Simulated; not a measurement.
# Sb2Li6, PBE: a self-consistent calculation at fixed positions

Program: an electronic-structure code (development build), plane waves with its own PAW datasets. The cell is disordered. It was generated, and needn't be a real material.

## Input

Lengths are in Å, energies in eV and positions fractional. Keys for the starting density, mixing and convergence are left out.

```yaml
crystal:
  lattice:
    - [4.784866, -0.060044, 0.311932]
    - [-0.116443, 6.05741, 0.860417]
    - [-1.000036, 0.323677, 5.055392]
  atoms:
    - { symbol: Sb, position: [0.263495, 0.97759, 0.415933] }
    - { symbol: Sb, position: [0.47152, 0.899008, 0.972053] }
    - { symbol: Li, position: [0.981753, 0.706576, 0.05554] }
    - { symbol: Li, position: [0.194502, 0.327238, 6.8e-05] }
    - { symbol: Li, position: [0.639892, 0.651047, 0.635156] }
    - { symbol: Li, position: [0.197261, 0.422912, 0.483811] }
    - { symbol: Li, position: [0.874542, 0.081566, 0.694159] }
    - { symbol: Li, position: [0.668614, 0.391175, 0.288887] }
kpoints:
  mp_grid: { grid: [4, 3, 4], shift: [0.5, 0.5, 0.5] }
magnetization:
  spin_polarized: false
scf:
  occupations: { method: fermi_dirac }
  lower_state_search: "off"
hamiltonian:
  pseudopotentials: { kind: paw }
  xc: pbe
basis:
  ecutwfc: 420
```

## Result

- Free energy: -14197.2073 eV per cell, -1774.6509 eV per atom (its zero depends on the PAW datasets)
- Energy extrapolated to zero smearing: -14197.1693 eV per cell
- Valence electrons: 48
- k-points at the start of the run: 24
- Spin: not polarised

Electrons near each atom are the smooth valence density's integral over a sphere (radii in Å: Sb 1.40, Li 1.40). The spheres may overlap, only waves up to 11 Å⁻¹ are summed, and the values aren't ionic charges.

| Atom | Electrons |
|---|---|
| Sb 1 | 13.24 |
| Sb 2 | 13.24 |
| Li 3 | 2.85 |
| Li 4 | 2.68 |
| Li 5 | 2.70 |
| Li 6 | 2.70 |
| Li 7 | 2.78 |
| Li 8 | 2.62 |

Long-wave Fourier components of the smooth valence density, as its integral over the cell times exp(-iG·r), in electrons:

| h k l | d, Å | Re | Im |
|---|---|---|---|
| 0 1 0 | 5.991 | 17.7 | 7.66 |
| 0 0 1 | 5.014 | 0.74 | -3.34 |
| 1 0 0 | 4.754 | -9.69 | -12.5 |
| 0 1 1 | 4.296 | -1.18 | 4.73 |
| 1 1 0 | 3.732 | -7.54 | -16.5 |
| 1 -1 0 | 3.716 | -8.16 | -3.95 |
| 1 0 -1 | 3.695 | -0.85 | 6.18 |
| 0 1 -1 | 3.511 | 1.51 | 6.21 |
| 1 -1 -1 | 3.372 | 2.29 | 8.10 |
| 1 0 1 | 3.248 | -11.6 | 4.14 |
| 1 1 1 | 3.030 | -10.7 | 1.91 |
| 0 2 0 | 2.996 | 10.3 | 11.5 |
| 1 1 -1 | 2.958 | -5.79 | 4.29 |
| 0 2 1 | 2.837 | -4.06 | 3.12 |

This state isn't known to be the ground state.
